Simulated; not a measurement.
# As2Ca2Be2, r2SCAN: a self-consistent calculation at fixed positions

Program: an electronic-structure code (development build), plane waves with its own PAW datasets. The cell is a known structure type with other elements put in, then strained and with its atoms displaced. It was generated, and needn't be a real material.

## Input

Lengths are in Å, energies in eV and positions fractional. Keys for the starting density, mixing and convergence are left out.

```yaml
crystal:
  lattice:
    - [3.930222, 0.03785, 0.006432]
    - [0.03785, 4.002551, -0.049277]
    - [0.01067, -0.081743, 6.6691]
  atoms:
    - { symbol: As, position: [0.980222, 0.472138, 0.794553] }
    - { symbol: As, position: [0.49902, 0.004746, 0.215158] }
    - { symbol: Ca, position: [0.006918, 0.516586, 0.351138] }
    - { symbol: Ca, position: [0.507878, 0.014874, 0.647845] }
    - { symbol: Be, position: [0.014253, 0.958236, 0.012092] }
    - { symbol: Be, position: [0.511148, 0.490795, 0.021983] }
kpoints:
  mp_grid: { grid: [5, 5, 3], shift: [0.5, 0.5, 0.5] }
magnetization:
  spin_polarized: false
scf:
  occupations: { method: methfessel_paxton, width: 0.124 }
  lower_state_search: "off"
hamiltonian:
  pseudopotentials: { kind: paw }
  xc: r2scan
basis:
  ecutwfc: 500
```

## Result

- Free energy: -13561.8145 eV per cell, -2260.3024 eV per atom (its zero depends on the PAW datasets)
- Energy extrapolated to zero smearing: -13561.8143 eV per cell
- Valence electrons: 54
- k-points at the start of the run: 38
- Spin: not polarised

Electrons near each atom are the smooth valence density's integral over a sphere (radii in Å: As 1.40, Ca 1.40, Be 1.31). The spheres may overlap, only waves up to 11 Å⁻¹ are summed, and the values aren't ionic charges.

| Atom | Electrons |
|---|---|
| As 1 | 14.28 |
| As 2 | 14.36 |
| Ca 3 | 8.63 |
| Ca 4 | 8.60 |
| Be 5 | 1.82 |
| Be 6 | 1.83 |

Long-wave Fourier components of the smooth valence density, as its integral over the cell times exp(-iG·r), in electrons:

| h k l | d, Å | Re | Im |
|---|---|---|---|
| 0 0 1 | 6.668 | -0.51 | -0.58 |
| 0 1 0 | 4.001 | 0.12 | -2.16 |
| 1 0 0 | 3.930 | -0.08 | 1.41 |
| 0 1 -1 | 3.469 | -3.23 | 10.7 |
| 0 1 1 | 3.394 | 1.87 | -11.5 |
| 1 0 1 | 3.391 | -1.18 | 11.5 |
| 1 0 -1 | 3.380 | 2.49 | -10.8 |
| 0 0 2 | 3.334 | -21.1 | 0.84 |
| 1 1 0 | 2.831 | -28.6 | -1.02 |
| 1 -1 0 | 2.777 | -28.7 | -0.64 |
| 1 1 -1 | 2.620 | -0.77 | -1.93 |
| 0 1 -2 | 2.593 | -0.39 | 19.5 |
| 1 1 1 | 2.592 | 4.83 | -0.98 |
| 1 -1 1 | 2.582 | 1.09 | 0.26 |

This state isn't known to be the ground state.
